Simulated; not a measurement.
# W2C2, r2SCAN +U: a self-consistent calculation at fixed positions

Program: an electronic-structure code (development build), plane waves with its own PAW datasets. The cell matches entry 2102271 of the Crystallography Open Database, at 1.031 times its volume per atom.

## Input

Lengths are in Å, energies in eV and positions fractional. Keys for the starting density, mixing and convergence are left out.

```yaml
crystal:
  lattice:
    - [1.46347773, 2.53481576, 0.0]
    - [4.3904332, -2.53481576, 0.0]
    - [0.0, 0.0, 2.85856488]
  atoms:
    - { symbol: W, position: [0.0, 0.0, 0.0] }
    - { symbol: W, position: [0.5, 0.5, 0.0] }
    - { symbol: C, position: [0.0, 0.66667, 0.5] }
    - { symbol: C, position: [0.5, 0.16667, 0.5] }
kpoints:
  mp_grid: { grid: [6, 4, 6], shift: [0.0, 0.5, 0.0] }
magnetization:
  spin_polarized: false
scf:
  occupations: { method: fermi_dirac }
hamiltonian:
  pseudopotentials: { kind: paw }
  xc: r2scan
  hubbard:
    projectors: all-electron-ortho-atomic
    sites: [{ species: W, l: d, u_eff: 1.94 }]
basis:
  ecutwfc: 500
```

## Result

- Free energy: -21293.8334 eV per cell, -5323.4584 eV per atom (its zero depends on the PAW datasets)
- Energy extrapolated to zero smearing: -21293.8254 eV per cell
- Valence electrons: 36
- k-points at the start of the run: 32
- Spin: not polarised

Electrons near each atom are the smooth valence density's integral over a sphere (radii in Å: W 1.40, C 1.06). The spheres may overlap, only waves up to 11 Å⁻¹ are summed, and the values aren't ionic charges.

| Atom | Electrons |
|---|---|
| W 1 | 12.88 |
| W 2 | 12.88 |
| C 3 | 4.07 |
| C 4 | 4.07 |

Eigenvalues of the Hubbard occupation matrices (for one spin):

- W 1 5d: 0.42 0.42 0.49 0.49 0.52
- W 2 5d: 0.42 0.42 0.49 0.49 0.52

Long-wave Fourier components of the smooth valence density, as its integral over the cell times exp(-iG·r), in electrons:

| h k l | d, Å | Re | Im |
|---|---|---|---|
| 0 0 1 | 2.859 | 9.30 | 0.00 |
| 0 2 0 | 2.535 | 9.79 | -3.29 |
| 1 -1 0 | 2.535 | 9.79 | -3.29 |
| 1 1 0 | 2.535 | 9.79 | 3.29 |
| 0 2 1 | 1.897 | 7.96 | 1.88 |
| 0 2 -1 | 1.897 | 7.96 | 1.88 |
| 1 -1 1 | 1.897 | 7.96 | 1.88 |
| 1 -1 -1 | 1.897 | 7.96 | 1.88 |
| 1 1 1 | 1.897 | 7.96 | -1.88 |
| 1 1 -1 | 1.897 | 7.96 | -1.88 |
| 1 3 0 | 1.464 | 4.22 | 0.00 |
| 1 -3 0 | 1.464 | 4.22 | 0.00 |
| 2 0 0 | 1.464 | 4.23 | 0.00 |
| 0 0 2 | 1.429 | 3.85 | 0.00 |

This state isn't known to be the ground state.
